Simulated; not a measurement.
# BeH, HSE06: a self-consistent calculation at fixed positions

Program: an electronic-structure code (development build), plane waves with its own PAW datasets. The cell is a known structure type with other elements put in, at an estimated volume. It was generated, and needn't be a real material.

## Input

Lengths are in Å, energies in eV and positions fractional. Keys for the starting density, mixing and convergence are left out.

```yaml
crystal:
  lattice:
    - [0.0, 1.976479, 1.976479]
    - [1.976479, 0.0, 1.976479]
    - [1.976479, 1.976479, 0.0]
  atoms:
    - { symbol: Be, position: [0.0, 0.0, 0.0] }
    - { symbol: H, position: [0.5, 0.5, 0.5] }
kpoints:
  mp_grid: { grid: [5, 5, 5], shift: [0, 0, 0] }
magnetization:
  spin_polarized: false
scf:
  occupations: { method: fermi_dirac, width: 0.0368 }
hamiltonian:
  pseudopotentials: { kind: paw }
  xc: hse06
basis:
  ecutwfc: 420
```

## Result

The hybrid ran on the mesh above. Its free energy and density were then corrected to a 8×8×8 mesh, by adding the change that a PBE run showed between the two meshes.

- Free energy: -107.1232 eV per cell, -53.5616 eV per atom (its zero depends on the PAW datasets)
- Valence electrons: 3
- k-points at the start of the run: 10
- Spin: not polarised

Electrons near each atom are the smooth valence density's integral over a sphere (radii in Å: Be 1.31, H 0.66). The spheres may overlap, only waves up to 11 Å⁻¹ are summed, and the values aren't ionic charges.

| Atom | Electrons |
|---|---|
| Be 1 | 1.57 |
| H 2 | 0.59 |

Long-wave Fourier components of the smooth valence density, as its integral over the cell times exp(-iG·r), in electrons:

| h k l | d, Å | Re | Im |
|---|---|---|---|
| 0 0 1 | 2.282 | -0.38 | 0.00 |
| 0 1 0 | 2.282 | -0.38 | 0.00 |
| 1 0 0 | 2.282 | -0.38 | 0.00 |
| 1 1 1 | 2.282 | -0.38 | 0.00 |
| 0 1 1 | 1.976 | 0.35 | 0.00 |
| 1 0 1 | 1.976 | 0.35 | 0.00 |
| 1 1 0 | 1.976 | 0.35 | 0.00 |
| 1 2 1 | 1.398 | 0.13 | 0.00 |
| 2 1 1 | 1.398 | 0.13 | 0.00 |
| 0 1 -1 | 1.398 | 0.13 | 0.00 |
| 1 0 -1 | 1.398 | 0.13 | 0.00 |
| 1 1 2 | 1.398 | 0.13 | 0.00 |
| 1 -1 0 | 1.398 | 0.13 | 0.00 |
| 0 1 2 | 1.192 | -0.13 | 0.00 |

This state isn't known to be the ground state.
